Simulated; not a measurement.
# CaMgZnSb2, PBE: a self-consistent calculation at fixed positions

Program: an electronic-structure code (development build), plane waves with its own PAW datasets. The cell is a crystal's, with a point defect. It was generated, and needn't be a real material.

## Input

Lengths are in Å, energies in eV and positions fractional. Keys for the starting density, mixing and convergence are left out.

```yaml
crystal:
  lattice:
    - [4.617722, -0.002507, -0.018334]
    - [-2.311032, 3.986689, 0.031267]
    - [-0.029822, 0.041511, 7.400413]
  atoms:
    - { symbol: Ca, position: [0.973727, 0.020347, 0.002296] }
    - { symbol: Mg, position: [0.369029, 0.683894, 0.640882] }
    - { symbol: Zn, position: [0.673118, 0.339457, 0.38619] }
    - { symbol: Sb, position: [0.300057, 0.668267, 0.241129] }
    - { symbol: Sb, position: [0.66956, 0.343173, 0.782083] }
kpoints:
  mp_grid: { grid: [5, 5, 3], shift: [0.5, 0.0, 0.0] }
magnetization:
  spin_polarized: false
scf:
  occupations: { method: fermi_dirac }
  lower_state_search: "off"
hamiltonian:
  pseudopotentials: { kind: paw }
  xc: pbe
basis:
  ecutwfc: 420
```

## Result

- Free energy: -20031.3690 eV per cell, -4006.2738 eV per atom (its zero depends on the PAW datasets)
- Energy extrapolated to zero smearing: -20031.3677 eV per cell
- Valence electrons: 62
- k-points at the start of the run: 38
- Spin: not polarised

Electrons near each atom are the smooth valence density's integral over a sphere (radii in Å: Ca 1.40, Mg 1.40, Zn 1.40, Sb 1.40). The spheres may overlap, only waves up to 11 Å⁻¹ are summed, and the values aren't ionic charges.

| Atom | Electrons |
|---|---|
| Ca 1 | 8.46 |
| Mg 2 | 8.88 |
| Zn 3 | 11.00 |
| Sb 4 | 13.19 |
| Sb 5 | 13.28 |

Long-wave Fourier components of the smooth valence density, as its integral over the cell times exp(-iG·r), in electrons:

| h k l | d, Å | Re | Im |
|---|---|---|---|
| 0 0 1 | 7.400 | -2.00 | -0.57 |
| 1 -1 0 | 3.997 | -13.9 | -0.75 |
| 1 0 0 | 3.994 | -11.8 | 3.00 |
| 0 1 0 | 3.985 | -12.9 | -1.38 |
| 0 0 2 | 3.700 | -13.7 | 4.48 |
| 1 -1 -1 | 3.535 | 4.35 | -0.81 |
| 0 1 1 | 3.525 | 17.0 | -0.32 |
| 1 0 -1 | 3.517 | 20.1 | 2.63 |
| 1 0 1 | 3.513 | 2.84 | -3.28 |
| 1 -1 1 | 3.499 | 15.6 | 4.83 |
| 0 1 -1 | 3.493 | 3.84 | -0.76 |
| 1 -1 -2 | 2.732 | -2.57 | 2.34 |
| 0 1 2 | 2.727 | 29.3 | -6.57 |
| 1 0 -2 | 2.716 | 27.0 | 4.42 |

This state isn't known to be the ground state.
